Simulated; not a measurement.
# CaGe3, PBE: a self-consistent calculation at fixed positions

Program: an electronic-structure code (development build), plane waves with its own PAW datasets. The cell is a known structure type with other elements put in, then strained and with its atoms displaced. It was generated, and needn't be a real material.

## Input

Lengths are in Å, energies in eV and positions fractional. Keys for the starting density, mixing and convergence are left out.

```yaml
crystal:
  lattice:
    - [4.213095, -0.055506, 0.023557]
    - [-0.055506, 4.276132, -0.010203]
    - [0.023557, -0.010203, 4.256037]
  atoms:
    - { symbol: Ca, position: [0.965957, 0.950118, 0.107892] }
    - { symbol: Ge, position: [0.975816, 0.492646, 0.538025] }
    - { symbol: Ge, position: [0.498554, 0.93537, 0.488974] }
    - { symbol: Ge, position: [0.422401, 0.481642, 0.008339] }
kpoints:
  mp_grid: { grid: [4, 4, 4], shift: [0.5, 0.5, 0.5] }
magnetization:
  spin_polarized: false
scf:
  occupations: { method: fermi_dirac }
  lower_state_search: "off"
hamiltonian:
  pseudopotentials: { kind: paw }
  xc: pbe
basis:
  ecutwfc: 420
```

## Result

- Free energy: -14701.8321 eV per cell, -3675.4580 eV per atom (its zero depends on the PAW datasets)
- Energy extrapolated to zero smearing: -14701.8182 eV per cell
- Valence electrons: 52
- k-points at the start of the run: 32
- Spin: not polarised

Electrons near each atom are the smooth valence density's integral over a sphere (radii in Å: Ca 1.40, Ge 1.40). The spheres may overlap, only waves up to 11 Å⁻¹ are summed, and the values aren't ionic charges.

| Atom | Electrons |
|---|---|
| Ca 1 | 8.80 |
| Ge 2 | 12.89 |
| Ge 3 | 12.93 |
| Ge 4 | 12.85 |

Long-wave Fourier components of the smooth valence density, as its integral over the cell times exp(-iG·r), in electrons:

| h k l | d, Å | Re | Im |
|---|---|---|---|
| 0 1 0 | 4.275 | -5.33 | 4.88 |
| 0 0 1 | 4.256 | -5.42 | -3.26 |
| 1 0 0 | 4.212 | -3.12 | -2.16 |
| 1 -1 0 | 3.040 | -3.95 | 5.69 |
| 0 1 -1 | 3.023 | -6.38 | 2.65 |
| 1 0 1 | 3.010 | -3.75 | -5.04 |
| 0 1 1 | 3.009 | -3.50 | -8.92 |
| 1 0 -1 | 2.977 | -4.08 | -4.85 |
| 1 1 0 | 2.962 | -5.51 | 2.49 |
| 1 -1 1 | 2.487 | 28.1 | -4.50 |
| 1 -1 -1 | 2.461 | 27.2 | 5.08 |
| 1 1 1 | 2.436 | 27.6 | 7.32 |
| 1 1 -1 | 2.426 | 23.8 | 15.8 |
| 0 2 0 | 2.138 | 23.5 | 10.4 |

This state isn't known to be the ground state.
